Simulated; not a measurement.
# Sb4Nb2, r2SCANh: a self-consistent calculation at fixed positions

Program: an electronic-structure code (development build), plane waves with its own PAW datasets. The cell matches entry 2310580 of the Crystallography Open Database, at 1.031 times its volume per atom.

## Input

Lengths are in Å, energies in eV and positions fractional. Keys for the starting density, mixing and convergence are left out.

```yaml
crystal:
  lattice:
    - [0.0, 3.668871, 0.0]
    - [5.171615, -1.834436, 0.0]
    - [-0.953802, 1.834436, -7.2849]
  atoms:
    - { symbol: Sb, position: [0.142, 0.257, 0.973] }
    - { symbol: Sb, position: [0.858, 0.743, 0.027] }
    - { symbol: Nb, position: [0.843, 0.382, 0.696] }
    - { symbol: Nb, position: [0.157, 0.618, 0.304] }
    - { symbol: Sb, position: [0.596, 0.799, 0.607] }
    - { symbol: Sb, position: [0.404, 0.201, 0.393] }
kpoints:
  mp_grid: { grid: [4, 2, 2], shift: [0, 0, 0] }
magnetization:
  spin_polarized: false
scf:
  occupations: { method: fermi_dirac }
hamiltonian:
  pseudopotentials: { kind: paw }
  xc: r2scanh
basis:
  ecutwfc: 500
```

## Result

The hybrid ran on the mesh above. Its free energy and density were then corrected to a 5×4×3 mesh, by adding the change that an r2SCAN run showed between the two meshes.

- Free energy: -35124.7886 eV per cell, -5854.1314 eV per atom (its zero depends on the PAW datasets)
- Valence electrons: 86
- k-points at the start of the run: 12
- Spin: not polarised

Electrons near each atom are the smooth valence density's integral over a sphere (radii in Å: Sb 1.40, Nb 1.40). The spheres may overlap, only waves up to 11 Å⁻¹ are summed, and the values aren't ionic charges.

| Atom | Electrons |
|---|---|
| Sb 1 | 13.25 |
| Sb 2 | 13.25 |
| Nb 3 | 11.23 |
| Nb 4 | 11.23 |
| Sb 5 | 13.20 |
| Sb 6 | 13.20 |

Long-wave Fourier components of the smooth valence density, as its integral over the cell times exp(-iG·r), in electrons:

| h k l | d, Å | Re | Im |
|---|---|---|---|
| 0 0 1 | 7.285 | -2.17 | 0.00 |
| 0 1 0 | 5.128 | -8.68 | 0.00 |
| 0 1 -1 | 4.476 | -4.10 | 0.00 |
| 0 1 1 | 3.958 | 0.17 | 0.00 |
| 0 0 2 | 3.643 | 11.2 | 0.00 |
| 1 0 0 | 3.395 | 4.58 | 0.00 |
| 1 -1 1 | 3.395 | 4.58 | 0.00 |
| 1 0 1 | 3.329 | 5.45 | 0.00 |
| 1 -1 0 | 3.329 | 5.45 | 0.00 |
| 0 1 -2 | 3.170 | -8.75 | 0.00 |
| 1 0 -1 | 2.875 | 33.2 | 0.00 |
| 1 -1 2 | 2.875 | 33.2 | 0.00 |
| 0 1 2 | 2.803 | 23.4 | 0.00 |
| 1 0 2 | 2.759 | 21.2 | 0.00 |

This state isn't known to be the ground state.
